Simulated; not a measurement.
# W6B6Co2, PBE: a self-consistent calculation at fixed positions

Program: an electronic-structure code (development build), plane waves with its own PAW datasets. The cell matches entry 1510898 of the Crystallography Open Database, at 1.044 times its volume per atom.

## Input

Lengths are in Å, energies in eV and positions fractional. Keys for the starting density, mixing and convergence are left out.

```yaml
crystal:
  lattice:
    - [3.21887, 0.0, 0.0]
    - [1.609435, -4.271875, 0.0]
    - [0.0, 0.0, -10.883086]
  atoms:
    - { symbol: W, position: [0.2101, 0.5798, 0.8936] }
    - { symbol: W, position: [0.7899, 0.4202, 0.3936] }
    - { symbol: W, position: [0.7899, 0.4202, 0.1064] }
    - { symbol: W, position: [0.2101, 0.5798, 0.6064] }
    - { symbol: B, position: [0.9071, 0.1858, 0.8864] }
    - { symbol: B, position: [0.0929, 0.8142, 0.3864] }
    - { symbol: B, position: [0.0929, 0.8142, 0.1136] }
    - { symbol: B, position: [0.9071, 0.1858, 0.6136] }
    - { symbol: W, position: [0.5, 0.0, 0.75] }
    - { symbol: W, position: [0.5, 0.0, 0.25] }
    - { symbol: B, position: [0.7953, 0.4094, 0.75] }
    - { symbol: B, position: [0.2047, 0.5906, 0.25] }
    - { symbol: Co, position: [0.5, 0.0, 0.0] }
    - { symbol: Co, position: [0.5, 0.0, 0.5] }
kpoints:
  mp_grid: { grid: [6, 4, 2], shift: [0.5, 0.5, 0.5] }
magnetization:
  spin_polarized: false
scf:
  occupations: { method: fermi_dirac }
  lower_state_search: "off"
hamiltonian:
  pseudopotentials: { kind: paw }
  xc: pbe
basis:
  ecutwfc: 420
```

## Result

- Free energy: -73502.5050 eV per cell, -5250.1789 eV per atom (its zero depends on the PAW datasets)
- Energy extrapolated to zero smearing: -73502.3944 eV per cell
- Valence electrons: 136
- k-points at the start of the run: 12
- Spin: not polarised

Electrons near each atom are the smooth valence density's integral over a sphere (radii in Å: W 1.40, B 1.15, Co 1.39). The spheres may overlap, only waves up to 11 Å⁻¹ are summed, and the values aren't ionic charges.

| Atom | Electrons |
|---|---|
| W 1 | 12.65 |
| W 2 | 12.65 |
| W 3 | 12.65 |
| W 4 | 12.65 |
| B 5 | 3.26 |
| B 6 | 3.26 |
| B 7 | 3.26 |
| B 8 | 3.26 |
| W 9 | 12.80 |
| W 10 | 12.80 |
| B 11 | 3.42 |
| B 12 | 3.42 |
| Co 13 | 17.42 |
| Co 14 | 17.42 |

Long-wave Fourier components of the smooth valence density, as its integral over the cell times exp(-iG·r), in electrons:

| h k l | d, Å | Re | Im |
|---|---|---|---|
| 0 0 2 | 5.441 | 15.3 | 0.00 |
| 0 1 0 | 4.272 | 13.8 | 0.00 |
| 0 1 1 | 3.977 | -4.59 | 0.00 |
| 0 1 -1 | 3.977 | 4.59 | 0.00 |
| 0 1 2 | 3.360 | 6.55 | 0.00 |
| 0 1 -2 | 3.360 | 6.55 | 0.00 |
| 1 0 0 | 3.012 | -27.4 | 0.00 |
| 1 1 0 | 3.012 | -27.4 | 0.00 |
| 1 0 1 | 2.903 | 12.4 | 0.00 |
| 1 0 -1 | 2.903 | -12.4 | 0.00 |
| 1 1 1 | 2.903 | -12.4 | 0.00 |
| 1 1 -1 | 2.903 | 12.4 | 0.00 |
| 0 1 3 | 2.765 | -9.03 | 0.00 |
| 0 1 -3 | 2.765 | 9.03 | 0.00 |

This state isn't known to be the ground state.
